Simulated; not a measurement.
# Te6Ca2Hf2Au2, r2SCAN: a self-consistent calculation at fixed positions

Program: an electronic-structure code (development build), plane waves with its own PAW datasets. The cell is a known structure type with other elements put in, at an estimated volume. It was generated, and needn't be a real material.

## Input

Lengths are in Å, energies in eV and positions fractional. Keys for the starting density, mixing and convergence are left out.

```yaml
crystal:
  lattice:
    - [8.674707, 0.0, 0.0]
    - [0.0, 4.065572, 0.0]
    - [-3.837809, 0.0, 9.75283]
  atoms:
    - { symbol: Te, position: [0.09686, 0.75, 0.86516] }
    - { symbol: Te, position: [0.90314, 0.25, 0.13484] }
    - { symbol: Ca, position: [0.74309, 0.25, 0.71155] }
    - { symbol: Ca, position: [0.25691, 0.75, 0.28845] }
    - { symbol: Te, position: [0.45401, 0.25, 0.1274] }
    - { symbol: Te, position: [0.54599, 0.75, 0.8726] }
    - { symbol: Hf, position: [0.69567, 0.75, 0.16492] }
    - { symbol: Hf, position: [0.30433, 0.25, 0.83508] }
    - { symbol: Te, position: [0.73584, 0.75, 0.4349] }
    - { symbol: Te, position: [0.26416, 0.25, 0.5651] }
    - { symbol: Au, position: [0.07244, 0.75, 0.60204] }
    - { symbol: Au, position: [0.92756, 0.25, 0.39796] }
kpoints:
  mp_grid: { grid: [3, 5, 2], shift: [0.0, 0.5, 0.0] }
magnetization:
  spin_polarized: false
scf:
  occupations: { method: cold, width: 0.0181 }
  lower_state_search: "off"
hamiltonian:
  pseudopotentials: { kind: paw }
  xc: r2scan
basis:
  ecutwfc: 500
```

## Result

- Free energy: -103414.2888 eV per cell, -8617.8574 eV per atom (its zero depends on the PAW datasets)
- Energy extrapolated to zero smearing: -103414.2885 eV per cell
- Valence electrons: 206
- k-points at the start of the run: 12
- Spin: not polarised

Electrons near each atom are the smooth valence density's integral over a sphere (radii in Å: Te 1.40, Ca 1.40, Hf 1.40, Au 1.40). The spheres may overlap, only waves up to 11 Å⁻¹ are summed, and the values aren't ionic charges.

| Atom | Electrons |
|---|---|
| Te 1 | 14.28 |
| Te 2 | 14.28 |
| Ca 3 | 8.25 |
| Ca 4 | 8.25 |
| Te 5 | 14.32 |
| Te 6 | 14.32 |
| Hf 7 | 24.03 |
| Hf 8 | 24.03 |
| Te 9 | 14.27 |
| Te 10 | 14.27 |
| Au 11 | 17.99 |
| Au 12 | 17.99 |

Long-wave Fourier components of the smooth valence density, as its integral over the cell times exp(-iG·r), in electrons:

| h k l | d, Å | Re | Im |
|---|---|---|---|
| 0 0 1 | 9.753 | 5.27 | 0.00 |
| 1 0 0 | 8.072 | 8.01 | 0.00 |
| 1 0 -1 | 7.771 | -84.1 | 0.00 |
| 1 0 1 | 5.333 | 14.3 | 0.00 |
| 1 0 -2 | 5.077 | -6.22 | 0.00 |
| 0 0 2 | 4.876 | -11.7 | 0.00 |
| 2 0 -1 | 4.332 | -3.57 | 0.00 |
| 2 0 0 | 4.036 | -22.6 | 0.00 |
| 2 0 -2 | 3.886 | 21.8 | 0.00 |
| 0 1 1 | 3.753 | 5.88 | 0.00 |
| 0 1 -1 | 3.753 | -5.88 | 0.00 |
| 1 1 0 | 3.631 | -27.5 | 0.00 |
| 1 -1 0 | 3.631 | 27.5 | 0.00 |
| 1 0 2 | 3.627 | 27.5 | 0.00 |

This state isn't known to be the ground state.
